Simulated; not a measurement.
# Ho6S8, PBE: a self-consistent calculation at fixed positions

Program: an electronic-structure code (development build), plane waves with its own PAW datasets. The cell is a known structure type with other elements put in, then strained and with its atoms displaced. It was generated, and needn't be a real material.

## Input

Lengths are in Å, energies in eV and positions fractional. Keys for the starting density, mixing and convergence are left out.

```yaml
crystal:
  lattice:
    - [-4.227862, 4.11741, 4.109994]
    - [4.229117, -4.125663, 4.119503]
    - [4.196803, 4.094605, -4.118247]
  atoms:
    - { symbol: Ho, position: [0.261372, 0.626725, 0.368098] }
    - { symbol: Ho, position: [0.374164, 0.258973, 0.628632] }
    - { symbol: Ho, position: [0.756855, 0.88872, 0.137055] }
    - { symbol: Ho, position: [0.12185, 0.743703, 0.861128] }
    - { symbol: Ho, position: [0.598982, 0.368974, 0.219547] }
    - { symbol: Ho, position: [0.869057, 0.143231, 0.736988] }
    - { symbol: S, position: [0.182189, 0.185271, 0.183783] }
    - { symbol: S, position: [0.811936, 0.480038, 0.002859] }
    - { symbol: S, position: [0.51983, 0.013226, 0.359515] }
    - { symbol: S, position: [0.016642, 0.841872, 0.506606] }
    - { symbol: S, position: [0.316939, 0.496389, 0.997821] }
    - { symbol: S, position: [0.652258, 0.658474, 0.658662] }
    - { symbol: S, position: [0.972985, 0.32403, 0.481557] }
    - { symbol: S, position: [0.492097, 0.998457, 0.831851] }
kpoints:
  mp_grid: { grid: [3, 3, 3], shift: [0.0, 0.5, 0.0] }
magnetization:
  spin_polarized: false
scf:
  occupations: { method: fermi_dirac }
  lower_state_search: "off"
hamiltonian:
  pseudopotentials: { kind: paw }
  xc: pbe
basis:
  ecutwfc: 420
```

## Result

- Free energy: -75145.1626 eV per cell, -5367.5116 eV per atom (its zero depends on the PAW datasets)
- Energy extrapolated to zero smearing: -75143.1841 eV per cell
- Valence electrons: 174
- k-points at the start of the run: 14
- Spin: not polarised

Electrons near each atom are the smooth valence density's integral over a sphere (radii in Å: Ho 1.40, S 1.32). The spheres may overlap, only waves up to 11 Å⁻¹ are summed, and the values aren't ionic charges.

| Atom | Electrons |
|---|---|
| Ho 1 | 18.95 |
| Ho 2 | 18.95 |
| Ho 3 | 18.90 |
| Ho 4 | 18.89 |
| Ho 5 | 18.98 |
| Ho 6 | 18.99 |
| S 7 | 5.42 |
| S 8 | 5.43 |
| S 9 | 5.44 |
| S 10 | 5.38 |
| S 11 | 5.46 |
| S 12 | 5.38 |
| S 13 | 5.43 |
| S 14 | 5.40 |

Long-wave Fourier components of the smooth valence density, as its integral over the cell times exp(-iG·r), in electrons:

| h k l | d, Å | Re | Im |
|---|---|---|---|
| 1 -1 0 | 5.903 | -0.69 | 2.36 |
| 0 1 0 | 5.888 | -1.85 | -4.66 |
| 1 0 -1 | 5.886 | -1.96 | -1.72 |
| 0 0 1 | 5.859 | -0.74 | -0.13 |
| 0 1 -1 | 5.819 | -4.23 | -0.38 |
| 1 0 0 | 5.807 | -3.63 | -1.28 |
| 1 -1 -1 | 4.213 | -3.89 | 0.95 |
| 1 1 -1 | 4.115 | -3.77 | 1.84 |
| 1 -1 1 | 4.106 | 2.57 | -9.60 |
| 1 -2 0 | 3.421 | 15.7 | 36.3 |
| 2 -1 -1 | 3.418 | -19.6 | 40.7 |
| 1 0 -2 | 3.404 | -25.5 | -33.1 |
| 0 1 1 | 3.402 | 15.4 | 29.4 |
| 1 -2 1 | 3.378 | -11.8 | -36.8 |

This state isn't known to be the ground state.
